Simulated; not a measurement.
# ZnWO6Sr2, a composed functional: a self-consistent calculation at fixed positions

Program: an electronic-structure code (development build), plane waves with its own PAW datasets. The cell is strained, with displaced atoms. It was generated, and needn't be a real material.

## Input

Lengths are in Å, energies in eV and positions fractional. Keys for the starting density, mixing and convergence are left out.

```yaml
crystal:
  lattice:
    - [-0.0444, 4.093736, 4.011466]
    - [4.093481, -0.061132, 4.028198]
    - [3.98389, 4.000877, 0.048459]
  atoms:
    - { symbol: Zn, position: [0.459186, 0.547861, 0.45966] }
    - { symbol: W, position: [0.989123, 0.978089, 0.039859] }
    - { symbol: O, position: [0.667283, 0.308422, 0.299211] }
    - { symbol: O, position: [0.277314, 0.748535, 0.266985] }
    - { symbol: O, position: [0.22524, 0.74385, 0.713607] }
    - { symbol: O, position: [0.736597, 0.274527, 0.717423] }
    - { symbol: O, position: [0.276652, 0.302535, 0.678468] }
    - { symbol: O, position: [0.741328, 0.737941, 0.244025] }
    - { symbol: Sr, position: [0.208897, 0.26923, 0.229717] }
    - { symbol: Sr, position: [0.771545, 0.675698, 0.728815] }
kpoints:
  mp_grid: { grid: [4, 4, 4], shift: [0.5, 0.5, 0.0] }
magnetization:
  spin_polarized: false
scf:
  occupations: { method: fermi_dirac }
  lower_state_search: "off"
hamiltonian:
  pseudopotentials: { kind: paw }
  xc: { exchange: r2scan, correlation: pbe }
basis:
  ecutwfc: 500
```

## Result

- Free energy: -24239.5597 eV per cell, -2423.9560 eV per atom (its zero depends on the PAW datasets)
- Energy extrapolated to zero smearing: -24239.5365 eV per cell
- Valence electrons: 82
- k-points at the start of the run: 32
- Spin: not polarised

Electrons near each atom are the smooth valence density's integral over a sphere (radii in Å: Zn 1.40, W 1.40, O 0.95, Sr 1.40). The spheres may overlap, only waves up to 11 Å⁻¹ are summed, and the values aren't ionic charges.

| Atom | Electrons |
|---|---|
| Zn 1 | 15.15 |
| W 2 | 12.00 |
| O 3 | 5.73 |
| O 4 | 5.93 |
| O 5 | 5.67 |
| O 6 | 5.60 |
| O 7 | 5.71 |
| O 8 | 5.73 |
| Sr 9 | 7.98 |
| Sr 10 | 8.06 |

Long-wave Fourier components of the smooth valence density, as its integral over the cell times exp(-iG·r), in electrons:

| h k l | d, Å | Re | Im |
|---|---|---|---|
| 0 1 0 | 4.741 | -8.65 | 4.17 |
| 1 0 0 | 4.714 | -1.24 | -2.18 |
| 1 1 1 | 4.649 | -4.78 | -2.34 |
| 0 0 1 | 4.574 | -6.65 | -5.19 |
| 1 0 1 | 4.076 | 15.6 | 5.60 |
| 0 1 1 | 4.058 | 19.0 | -2.21 |
| 1 1 0 | 3.995 | 17.4 | 1.01 |
| 1 -1 0 | 2.932 | 14.6 | -0.64 |
| 1 2 1 | 2.871 | 14.3 | 3.63 |
| 2 1 1 | 2.865 | 12.9 | 12.3 |
| 0 1 -1 | 2.841 | 14.0 | 1.49 |
| 1 0 -1 | 2.824 | 16.2 | 0.30 |
| 1 1 2 | 2.823 | 13.7 | 7.73 |
| 2 0 1 | 2.480 | -0.01 | -7.06 |

This state isn't known to be the ground state.
